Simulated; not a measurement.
# Ru4Sb8, a composed functional: a self-consistent calculation at fixed positions

Program: an electronic-structure code (development build), plane waves with its own PAW datasets. The cell is strained, with displaced atoms. It was generated, and needn't be a real material.

## Input

Lengths are in Å, energies in eV and positions fractional. Keys for the starting density, mixing and convergence are left out.

```yaml
crystal:
  lattice:
    - [6.071612, -0.008238, -0.000433]
    - [-0.009239, 6.771557, -0.012551]
    - [-0.000463, -0.011956, 6.458582]
  atoms:
    - { symbol: Ru, position: [0.974991, 0.996156, 0.001884] }
    - { symbol: Ru, position: [0.02147, 0.986842, 0.527392] }
    - { symbol: Ru, position: [0.48945, 0.490131, 0.296578] }
    - { symbol: Ru, position: [0.522324, 0.51201, 0.722001] }
    - { symbol: Sb, position: [0.180978, 0.353372, 0.962616] }
    - { symbol: Sb, position: [0.184012, 0.338712, 0.498795] }
    - { symbol: Sb, position: [0.82484, 0.629081, 0.017698] }
    - { symbol: Sb, position: [0.799954, 0.640178, 0.513311] }
    - { symbol: Sb, position: [0.683259, 0.173771, 0.251984] }
    - { symbol: Sb, position: [0.65008, 0.156592, 0.759672] }
    - { symbol: Sb, position: [0.310041, 0.854343, 0.235042] }
    - { symbol: Sb, position: [0.338215, 0.895161, 0.753902] }
kpoints:
  mp_grid: { grid: [3, 3, 3], shift: [0.5, 0.5, 0.5] }
magnetization:
  spin_polarized: false
scf:
  occupations: { method: fermi_dirac }
  lower_state_search: "off"
hamiltonian:
  pseudopotentials: { kind: paw }
  xc: { exchange: { slater: 0.75, pbe: 0.25 }, correlation: lyp }
basis:
  ecutwfc: 420
```

## Result

- Free energy: -73599.5045 eV per cell, -6133.2920 eV per atom (its zero depends on the PAW datasets)
- Energy extrapolated to zero smearing: -73599.4145 eV per cell
- Valence electrons: 184
- k-points at the start of the run: 14
- Spin: not polarised

Electrons near each atom are the smooth valence density's integral over a sphere (radii in Å: Ru 1.40, Sb 1.40). The spheres may overlap, only waves up to 11 Å⁻¹ are summed, and the values aren't ionic charges.

| Atom | Electrons |
|---|---|
| Ru 1 | 15.14 |
| Ru 2 | 15.19 |
| Ru 3 | 15.38 |
| Ru 4 | 15.42 |
| Sb 5 | 13.12 |
| Sb 6 | 13.29 |
| Sb 7 | 13.15 |
| Sb 8 | 13.41 |
| Sb 9 | 13.20 |
| Sb 10 | 13.30 |
| Sb 11 | 13.14 |
| Sb 12 | 13.32 |

Long-wave Fourier components of the smooth valence density, as its integral over the cell times exp(-iG·r), in electrons:

| h k l | d, Å | Re | Im |
|---|---|---|---|
| 0 1 0 | 6.771 | -0.58 | -4.36 |
| 0 0 1 | 6.458 | -4.67 | 5.27 |
| 1 0 0 | 6.072 | -4.01 | 0.87 |
| 0 1 -1 | 4.682 | 4.39 | -3.35 |
| 0 1 1 | 4.665 | 7.94 | 3.79 |
| 1 -1 0 | 4.527 | 27.4 | -9.72 |
| 1 1 0 | 4.514 | 24.0 | -4.44 |
| 1 0 -1 | 4.424 | 6.12 | 3.77 |
| 1 0 1 | 4.423 | 7.34 | 1.21 |
| 1 -1 1 | 3.711 | -9.18 | 6.52 |
| 1 1 -1 | 3.705 | -7.77 | 10.6 |
| 1 -1 -1 | 3.703 | -10.4 | -0.34 |
| 1 1 1 | 3.696 | -1.13 | -3.38 |
| 0 2 0 | 3.386 | 23.7 | 2.75 |

This state isn't known to be the ground state.
